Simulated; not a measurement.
# N2Ag2O2C2ScB2Co3, r2SCAN: a self-consistent calculation at fixed positions

Program: an electronic-structure code (development build), plane waves with its own PAW datasets. The cell is a stack of two films. It was generated, and needn't be a real material.

## Input

Lengths are in Å, energies in eV and positions fractional. Keys for the starting density, mixing and convergence are left out.

```yaml
crystal:
  lattice:
    - [3.178219, -0.007022, -0.046401]
    - [-0.011319, 5.085616, 0.011734]
    - [-0.162153, 0.02544, 11.110242]
  atoms:
    - { symbol: "N", position: [0.751424, 0.800956, 0.402937] }
    - { symbol: "N", position: [0.30441, 0.213588, 0.084763] }
    - { symbol: Ag, position: [0.540874, 0.002293, 0.238343] }
    - { symbol: Ag, position: [0.503661, 0.993898, 0.563078] }
    - { symbol: O, position: [0.97089, 0.379831, 0.398324] }
    - { symbol: O, position: [0.072025, 0.631197, 0.076787] }
    - { symbol: C, position: [0.874499, 0.581922, 0.403334] }
    - { symbol: C, position: [0.198186, 0.430379, 0.085207] }
    - { symbol: Sc, position: [0.330144, 0.609973, 0.719402] }
    - { symbol: B, position: [0.319759, 0.624413, 0.937554] }
    - { symbol: B, position: [0.339264, 0.12605, 0.830301] }
    - { symbol: Co, position: [0.836059, 0.139665, 0.718424] }
    - { symbol: Co, position: [0.822541, 0.87616, 0.890842] }
    - { symbol: Co, position: [0.826344, 0.363144, 0.88095] }
kpoints:
  mp_grid: { grid: [6, 4, 2], shift: [0.5, 0.5, 0.5] }
magnetization:
  spin_polarized: false
scf:
  occupations: { method: fermi_dirac }
  lower_state_search: "off"
hamiltonian:
  pseudopotentials: { kind: paw }
  xc: r2scan
basis:
  ecutwfc: 500
```

## Result

- Free energy: -35456.2718 eV per cell, -2532.5908 eV per atom (its zero depends on the PAW datasets)
- Energy extrapolated to zero smearing: -35456.1420 eV per cell
- Valence electrons: 136
- k-points at the start of the run: 24
- Spin: not polarised

Electrons near each atom are the smooth valence density's integral over a sphere (radii in Å: N 1.02, Ag 1.40, O 0.95, C 1.06, Sc 1.40, B 1.15, Co 1.39). The spheres may overlap, only waves up to 11 Å⁻¹ are summed, and the values aren't ionic charges.

| Atom | Electrons |
|---|---|
| N 1 | 5.46 |
| N 2 | 5.46 |
| Ag 3 | 18.00 |
| Ag 4 | 18.32 |
| O 5 | 6.24 |
| O 6 | 6.26 |
| C 7 | 6.30 |
| C 8 | 6.35 |
| Sc 9 | 9.56 |
| B 10 | 2.92 |
| B 11 | 3.02 |
| Co 12 | 17.59 |
| Co 13 | 17.11 |
| Co 14 | 17.40 |

Long-wave Fourier components of the smooth valence density, as its integral over the cell times exp(-iG·r), in electrons:

| h k l | d, Å | Re | Im |
|---|---|---|---|
| 0 0 1 | 11.107 | 8.92 | 25.1 |
| 0 0 2 | 5.553 | -11.8 | 11.9 |
| 0 1 0 | 5.085 | 25.8 | -6.36 |
| 0 1 1 | 4.632 | -6.79 | -2.10 |
| 0 1 -1 | 4.616 | -21.5 | -1.49 |
| 0 1 2 | 3.759 | -15.2 | -4.25 |
| 0 1 -2 | 3.742 | -7.43 | 22.6 |
| 0 0 3 | 3.702 | -9.38 | 11.8 |
| 1 0 0 | 3.177 | -2.34 | 28.2 |
| 1 0 -1 | 3.079 | 32.1 | -9.21 |
| 1 0 1 | 3.031 | 0.26 | 15.5 |
| 0 1 3 | 2.999 | -13.4 | 30.2 |
| 0 1 -3 | 2.987 | -1.29 | -29.7 |
| 1 0 -2 | 2.793 | 33.0 | -27.9 |

This state isn't known to be the ground state.
